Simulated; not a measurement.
# Si2CeCo2, r2SCAN: a self-consistent calculation at fixed positions

Program: an electronic-structure code (development build), plane waves with its own PAW datasets. The cell matches entry 1540263 of the Crystallography Open Database, at 1.004 times its volume per atom.

## Input

Lengths are in Å, energies in eV and positions fractional. Keys for the starting density, mixing and convergence are left out.

```yaml
crystal:
  lattice:
    - [0.0, 3.964763, 0.0]
    - [3.964763, 0.0, 0.0]
    - [1.982381, 1.982381, -4.895881]
  atoms:
    - { symbol: Si, position: [0.377, 0.377, 0.246] }
    - { symbol: Si, position: [0.623, 0.623, 0.754] }
    - { symbol: Ce, position: [0.0, 0.0, 0.0] }
    - { symbol: Co, position: [0.75, 0.25, 0.5] }
    - { symbol: Co, position: [0.25, 0.75, 0.5] }
kpoints:
  mp_grid: { grid: [5, 5, 4], shift: [0.5, 0.5, 0.5] }
magnetization:
  spin_polarized: false
scf:
  occupations: { method: methfessel_paxton, width: 0.1141 }
  lower_state_search: standard
hamiltonian:
  pseudopotentials: { kind: paw }
  xc: r2scan
basis:
  ecutwfc: 500
```

## Result

- Free energy: -18134.1657 eV per cell, -3626.8331 eV per atom (its zero depends on the PAW datasets)
- Energy extrapolated to zero smearing: -18134.1649 eV per cell
- Valence electrons: 54
- k-points at the start of the run: 30
- Spin: not polarised

Electrons near each atom are the smooth valence density's integral over a sphere (radii in Å: Si 1.40, Ce 1.40, Co 1.39). The spheres may overlap, only waves up to 11 Å⁻¹ are summed, and the values aren't ionic charges.

| Atom | Electrons |
|---|---|
| Si 1 | 3.78 |
| Si 2 | 3.78 |
| Ce 3 | 9.37 |
| Co 4 | 16.95 |
| Co 5 | 16.95 |

Long-wave Fourier components of the smooth valence density, as its integral over the cell times exp(-iG·r), in electrons:

| h k l | d, Å | Re | Im |
|---|---|---|---|
| 0 0 1 | 4.896 | -21.9 | 0.00 |
| 0 1 0 | 3.675 | 3.62 | 0.00 |
| 0 1 1 | 3.675 | 3.62 | 0.00 |
| 1 0 0 | 3.675 | 3.62 | 0.00 |
| 1 0 1 | 3.675 | 3.62 | 0.00 |
| 1 1 1 | 2.804 | -18.7 | 0.00 |
| 1 -1 0 | 2.804 | -18.7 | 0.00 |
| 0 1 2 | 2.520 | 3.89 | 0.00 |
| 0 1 -1 | 2.520 | 3.89 | 0.00 |
| 1 0 2 | 2.520 | 3.89 | 0.00 |
| 1 0 -1 | 2.520 | 3.89 | 0.00 |
| 0 0 2 | 2.448 | 24.1 | 0.00 |
| 1 1 0 | 2.433 | 25.1 | 0.00 |
| 1 1 2 | 2.433 | 25.1 | 0.00 |

This state isn't known to be the ground state.
